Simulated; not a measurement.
# Se4I4Sb4, a composed functional: a self-consistent calculation at fixed positions

Program: an electronic-structure code (development build), plane waves with its own PAW datasets. The cell is a known structure type with other elements put in, at an estimated volume. It was generated, and needn't be a real material.

## Input

Lengths are in Å, energies in eV and positions fractional. Keys for the starting density, mixing and convergence are left out.

```yaml
crystal:
  lattice:
    - [9.084924, 0.0, 0.0]
    - [0.0, 4.305549, 0.0]
    - [-0.678096, 0.0, 10.024056]
  atoms:
    - { symbol: Se, position: [0.097, 0.0389, 0.1814] }
    - { symbol: Se, position: [0.403, 0.5389, 0.3186] }
    - { symbol: Se, position: [0.903, 0.9611, 0.8186] }
    - { symbol: Se, position: [0.597, 0.4611, 0.6814] }
    - { symbol: I, position: [0.2758, 0.4894, 0.9181] }
    - { symbol: I, position: [0.2242, 0.9894, 0.5819] }
    - { symbol: I, position: [0.7242, 0.5106, 0.0819] }
    - { symbol: I, position: [0.7758, 0.0106, 0.4181] }
    - { symbol: Sb, position: [0.3579, 0.1378, 0.1392] }
    - { symbol: Sb, position: [0.1421, 0.6378, 0.3608] }
    - { symbol: Sb, position: [0.6421, 0.8622, 0.8608] }
    - { symbol: Sb, position: [0.8579, 0.3622, 0.6392] }
kpoints:
  mp_grid: { grid: [2, 4, 2], shift: [0.5, 0.5, 0.0] }
magnetization:
  spin_polarized: false
scf:
  occupations: { method: fermi_dirac, width: 0.0183 }
  lower_state_search: "off"
hamiltonian:
  pseudopotentials: { kind: paw }
  xc:
    exchange: { pbe: { weight: 1.0, kappa: 0.521, mu: 0.2281 } }
    correlation: { pbe: { weight: 1.0, beta: 0.0631 } }
basis:
  ecutwfc: 420
```

## Result

- Free energy: -77861.3457 eV per cell, -6488.4455 eV per atom (its zero depends on the PAW datasets)
- Energy extrapolated to zero smearing: -77861.3457 eV per cell
- Valence electrons: 192
- k-points at the start of the run: 4
- Spin: not polarised

Electrons near each atom are the smooth valence density's integral over a sphere (radii in Å: Se 1.40, I 1.40, Sb 1.40). The spheres may overlap, only waves up to 11 Å⁻¹ are summed, and the values aren't ionic charges.

| Atom | Electrons |
|---|---|
| Se 1 | 15.11 |
| Se 2 | 15.11 |
| Se 3 | 15.11 |
| Se 4 | 15.11 |
| I 5 | 15.09 |
| I 6 | 15.09 |
| I 7 | 15.09 |
| I 8 | 15.09 |
| Sb 9 | 13.13 |
| Sb 10 | 13.13 |
| Sb 11 | 13.13 |
| Sb 12 | 13.13 |

Long-wave Fourier components of the smooth valence density, as the integral over the cell of the density times exp(-iG·r), in electrons:

| h k l | d, Å | Re | Im |
|---|---|---|---|
| 1 0 -1 | 6.961 | 23.0 | 0.00 |
| 1 0 1 | 6.508 | -41.6 | 0.00 |
| 0 0 2 | 5.012 | -15.5 | 0.00 |
| 2 0 0 | 4.532 | -41.4 | 0.00 |
| 0 1 1 | 3.956 | -4.63 | 0.00 |
| 0 1 -1 | 3.956 | -4.63 | 0.00 |
| 1 1 0 | 3.889 | 30.4 | 0.00 |
| 1 -1 0 | 3.889 | 30.4 | 0.00 |
| 1 1 -1 | 3.662 | -26.6 | 0.00 |
| 1 -1 -1 | 3.662 | 26.6 | 0.00 |
| 1 1 1 | 3.591 | -14.9 | 0.00 |
| 1 -1 1 | 3.591 | 14.9 | 0.00 |
| 2 0 -2 | 3.481 | -22.9 | 0.00 |
| 0 1 2 | 3.266 | -33.8 | 0.00 |

This state isn't known to be the ground state.
